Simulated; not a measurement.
# Sn2, PBE: a self-consistent calculation at fixed positions

Program: an electronic-structure code (development build), plane waves with its own PAW datasets. The system is an isolated atom, molecule or cluster in a periodic box.

## Input

Lengths are in Å, energies in eV and positions fractional. Keys for the starting density, mixing and convergence are left out.

```yaml
crystal:
  lattice:
    - [9.912273, 0.0, 0.0]
    - [0.0, 11.605365, 0.0]
    - [0.0, 0.0, 9.266112]
  atoms:
    - { symbol: Sn, position: [0.028132, 0.766776, 0.232384] }
    - { symbol: Sn, position: [0.235814, 0.598017, 0.22248] }
kpoints:
  mp_grid: { grid: [1, 1, 1], shift: [0.0, 0.0, 0.0] }
magnetization:
  spin_polarized: false
scf:
  occupations: { method: fermi_dirac }
  lower_state_search: "off"
hamiltonian:
  pseudopotentials: { kind: paw }
  xc: pbe
basis:
  ecutwfc: 420
```

## Result

- Free energy: -12044.5712 eV per cell, -6022.2856 eV per atom (its zero depends on the PAW datasets)
- Energy extrapolated to zero smearing: -12044.4008 eV per cell
- Valence electrons: 28
- k-points at the start of the run: 1
- Spin: not polarised

Electrons near each atom are the smooth valence density's integral over a sphere (radii in Å: Sn 1.40). The spheres may overlap, only waves up to 11 Å⁻¹ are summed, and the values aren't ionic charges.

| Atom | Electrons |
|---|---|
| Sn 1 | 12.05 |
| Sn 2 | 12.05 |

Long-wave Fourier components of the smooth valence density, as its integral over the cell times exp(-iG·r), in electrons:

| h k l | d, Å | Re | Im |
|---|---|---|---|
| 0 1 0 | 11.605 | -9.49 | 21.0 |
| 1 0 0 | 9.912 | 14.1 | -15.4 |
| 0 0 1 | 9.266 | 3.68 | -25.8 |
| 1 1 0 | 7.537 | 9.83 | 23.0 |
| 1 -1 0 | 7.537 | -9.01 | -2.95 |
| 0 1 1 | 7.241 | 17.8 | 11.3 |
| 0 1 -1 | 7.241 | -21.0 | -6.11 |
| 1 0 1 | 6.769 | -12.6 | -15.4 |
| 1 0 -1 | 6.769 | 15.7 | 10.7 |
| 1 1 1 | 5.847 | 22.7 | -6.11 |
| 1 1 -1 | 5.847 | -19.9 | 12.1 |
| 1 -1 1 | 5.847 | -4.23 | 8.56 |
| 1 -1 -1 | 5.847 | 1.43 | -8.07 |
| 0 2 0 | 5.803 | -7.55 | -8.58 |

This state isn't known to be the ground state.
